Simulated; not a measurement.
# Mo2Ga8, a composed functional: a self-consistent calculation at fixed positions

Program: an electronic-structure code (development build), plane waves with its own PAW datasets. The cell is a known structure type with other elements put in, at an estimated volume. It was generated, and needn't be a real material.

## Input

Lengths are in Å, energies in eV and positions fractional. Keys for the starting density, mixing and convergence are left out.

```yaml
crystal:
  lattice:
    - [5.329553, 0.0, 0.0]
    - [2.664777, -5.586852, 0.0]
    - [2.057912, 0.0, -5.463409]
  atoms:
    - { symbol: Mo, position: [0.06241, 0.87518, 0.75] }
    - { symbol: Mo, position: [0.93759, 0.12482, 0.25] }
    - { symbol: Ga, position: [0.36236, 0.82282, 0.32203] }
    - { symbol: Ga, position: [0.81482, 0.82282, 0.17797] }
    - { symbol: Ga, position: [0.63764, 0.17718, 0.67797] }
    - { symbol: Ga, position: [0.18518, 0.17718, 0.82203] }
    - { symbol: Ga, position: [0.49503, 0.5577, 0.81004] }
    - { symbol: Ga, position: [0.94727, 0.5577, 0.68996] }
    - { symbol: Ga, position: [0.50497, 0.4423, 0.18996] }
    - { symbol: Ga, position: [0.05273, 0.4423, 0.31004] }
kpoints:
  mp_grid: { grid: [3, 2, 2], shift: [0, 0, 0] }
magnetization:
  spin_polarized: false
scf:
  occupations: { method: fermi_dirac }
hamiltonian:
  pseudopotentials: { kind: paw }
  xc: { exchange: pbesol, correlation: pbesol, exx: { coeff: 0.254 } }
basis:
  ecutwfc: 420
```

## Result

The hybrid ran on the mesh above. Its free energy and density were then corrected to a 4×3×4 mesh, by adding the change that a PBEsol run showed between the two meshes.

- Free energy: -39863.2521 eV per cell, -3986.3252 eV per atom (its zero depends on the PAW datasets)
- Valence electrons: 132
- k-points at the start of the run: 8
- Spin: not polarised

Electrons near each atom are the smooth valence density's integral over a sphere (radii in Å: Mo 1.40, Ga 1.40). The spheres may overlap, only waves up to 11 Å⁻¹ are summed, and the values aren't ionic charges.

| Atom | Electrons |
|---|---|
| Mo 1 | 13.06 |
| Mo 2 | 13.06 |
| Ga 3 | 12.53 |
| Ga 4 | 12.53 |
| Ga 5 | 12.53 |
| Ga 6 | 12.53 |
| Ga 7 | 12.54 |
| Ga 8 | 12.54 |
| Ga 9 | 12.54 |
| Ga 10 | 12.54 |

Long-wave Fourier components of the smooth valence density, as its integral over the cell times exp(-iG·r), in electrons:

| h k l | d, Å | Re | Im |
|---|---|---|---|
| 0 1 0 | 5.587 | -6.07 | 0.00 |
| 0 0 1 | 5.463 | 0.02 | 0.00 |
| 1 0 0 | 4.554 | 13.1 | 0.00 |
| 1 1 0 | 4.554 | 13.1 | 0.00 |
| 1 0 1 | 4.232 | -0.44 | 0.00 |
| 1 1 1 | 4.232 | 0.42 | 0.00 |
| 0 1 1 | 3.906 | 5.79 | 0.00 |
| 0 1 -1 | 3.906 | -5.81 | 0.00 |
| 1 0 -1 | 3.049 | -8.32 | 0.00 |
| 1 1 -1 | 3.049 | 8.33 | 0.00 |
| 1 -1 0 | 2.984 | 9.27 | 0.00 |
| 1 2 0 | 2.984 | 9.24 | 0.00 |
| 1 -1 1 | 2.888 | 49.1 | 0.00 |
| 1 2 1 | 2.888 | -49.1 | 0.00 |

This state isn't known to be the ground state.
